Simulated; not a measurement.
# HoTe, r2SCANh: a self-consistent calculation at fixed positions

Program: an electronic-structure code (development build), plane waves with its own PAW datasets. The cell is a known structure type with other elements put in, at an estimated volume. It was generated, and needn't be a real material.

## Input

Lengths are in Å, energies in eV and positions fractional. Keys for the starting density, mixing and convergence are left out.

```yaml
crystal:
  lattice:
    - [0.0, 3.08051, 3.08051]
    - [3.08051, 0.0, 3.08051]
    - [3.08051, 3.08051, 0.0]
  atoms:
    - { symbol: Ho, position: [0.0, 0.0, 0.0] }
    - { symbol: Te, position: [0.5, 0.5, 0.5] }
kpoints:
  mp_grid: { grid: [3, 3, 3], shift: [0, 0, 0] }
magnetization:
  spin_polarized: false
scf:
  occupations: { method: fermi_dirac }
hamiltonian:
  pseudopotentials: { kind: paw }
  xc: r2scanh
basis:
  ecutwfc: 500
```

## Result

The hybrid ran on the mesh above. Its free energy and density were then corrected to a 5×5×5 mesh, by adding the change that an r2SCAN run showed between the two meshes.

- Free energy: -18323.8228 eV per cell, -9161.9114 eV per atom (its zero depends on the PAW datasets)
- Valence electrons: 37
- Spin: not polarised

Electrons near each atom are the smooth valence density's integral over a sphere (radii in Å: Ho 1.40, Te 1.40). The spheres may overlap, only waves up to 11 Å⁻¹ are summed, and the values aren't ionic charges.

| Atom | Electrons |
|---|---|
| Ho 1 | 18.92 |
| Te 2 | 14.34 |

Long-wave Fourier components of the smooth valence density, as its integral over the cell times exp(-iG·r), in electrons:

| h k l | d, Å | Re | Im |
|---|---|---|---|
| 0 0 1 | 3.557 | 4.21 | 0.00 |
| 0 1 0 | 3.557 | 4.21 | 0.00 |
| 1 0 0 | 3.557 | 4.21 | 0.00 |
| 1 1 1 | 3.557 | 4.21 | 0.00 |
| 0 1 1 | 3.080 | 23.4 | 0.00 |
| 1 0 1 | 3.080 | 23.4 | 0.00 |
| 1 1 0 | 3.080 | 23.4 | 0.00 |
| 0 1 -1 | 2.178 | 17.1 | 0.00 |
| 1 0 -1 | 2.178 | 17.0 | 0.00 |
| 1 1 2 | 2.178 | 17.1 | 0.00 |
| 1 2 1 | 2.178 | 17.0 | 0.00 |
| 1 -1 0 | 2.178 | 17.1 | 0.00 |
| 2 1 1 | 2.178 | 17.1 | 0.00 |
| 0 1 2 | 1.858 | 3.28 | 0.00 |

A later search on this cell and these settings reached a state 46 meV per atom lower, so the state above isn't the ground state.
